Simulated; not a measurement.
# Ba2P2Ag2, PBE: a self-consistent calculation at fixed positions

Program: an electronic-structure code (development build), plane waves with its own PAW datasets. The cell is strained, with displaced atoms. It was generated, and needn't be a real material. It carries a charge of -1 e.

## Input

Lengths are in Å, energies in eV and positions fractional. Keys for the starting density, mixing and convergence are left out.

```yaml
crystal:
  lattice:
    - [2.344714, 4.017547, 0.010067]
    - [-2.300704, 3.992138, 0.096526]
    - [-0.169763, 0.120838, 8.905291]
  atoms:
    - { symbol: Ba, position: [0.97997, 0.00495, 0.992859], spin: 0.1667 }
    - { symbol: Ba, position: [0.974445, 0.040296, 0.497689], spin: 0.1667 }
    - { symbol: P, position: [0.353092, 0.307015, 0.244036], spin: 0.1667 }
    - { symbol: P, position: [0.638245, 0.674577, 0.738176], spin: 0.1667 }
    - { symbol: Ag, position: [0.317229, 0.362852, 0.731762], spin: 0.1667 }
    - { symbol: Ag, position: [0.618256, 0.682823, 0.267133], spin: 0.1667 }
kpoints:
  mp_grid: { grid: [5, 5, 2], shift: [0.0, 0.0, 0.0] }
magnetization:
  spin_polarized: true
scf:
  occupations: { method: fermi_dirac, width: 0.0988 }
hamiltonian:
  pseudopotentials: { kind: paw }
  xc: pbe
basis:
  ecutwfc: 420
total_charge: -1.0
```

## Result

- Free energy: -28585.6282 eV per cell, -4764.2714 eV per atom (its zero depends on the PAW datasets)
- Energy extrapolated to zero smearing: -28585.5660 eV per cell
- Valence electrons: 69
- k-points at the start of the run: 26
- Spin: collinear, with every site's spin moment under 0.01 μB

Electrons near each atom are the smooth valence density's integral over a sphere (radii in Å: Ba 1.40, P 1.39, Ag 1.40). The spheres may overlap, only waves up to 11 Å⁻¹ are summed, and the values aren't ionic charges.

| Atom | Electrons |
|---|---|
| Ba 1 | 7.41 |
| Ba 2 | 7.45 |
| P 3 | 4.45 |
| P 4 | 4.43 |
| Ag 5 | 18.13 |
| Ag 6 | 18.15 |

Long-wave Fourier components of the smooth valence density, as the integral over the cell of the density times exp(-iG·r), in electrons:

| h k l | d, Å | Re | Im |
|---|---|---|---|
| 0 0 1 | 8.898 | -4.20 | 0.23 |
| 0 0 2 | 4.449 | -25.3 | -0.25 |
| 1 0 0 | 4.037 | -10.5 | -2.13 |
| 1 1 0 | 4.003 | -3.42 | -0.88 |
| 0 1 0 | 3.996 | -7.99 | 0.67 |
| 0 1 1 | 3.710 | 20.9 | -2.97 |
| 1 0 -1 | 3.703 | -16.6 | -4.64 |
| 1 1 1 | 3.689 | -20.6 | 0.12 |
| 1 0 1 | 3.650 | 20.3 | 4.72 |
| 1 1 -1 | 3.614 | 22.8 | 2.12 |
| 0 1 -1 | 3.584 | -17.0 | 4.08 |
| 0 1 2 | 3.044 | 17.0 | -1.46 |
| 1 0 -2 | 3.019 | 27.6 | 4.09 |
| 1 1 2 | 3.017 | 22.7 | 1.66 |

This state isn't known to be the ground state.
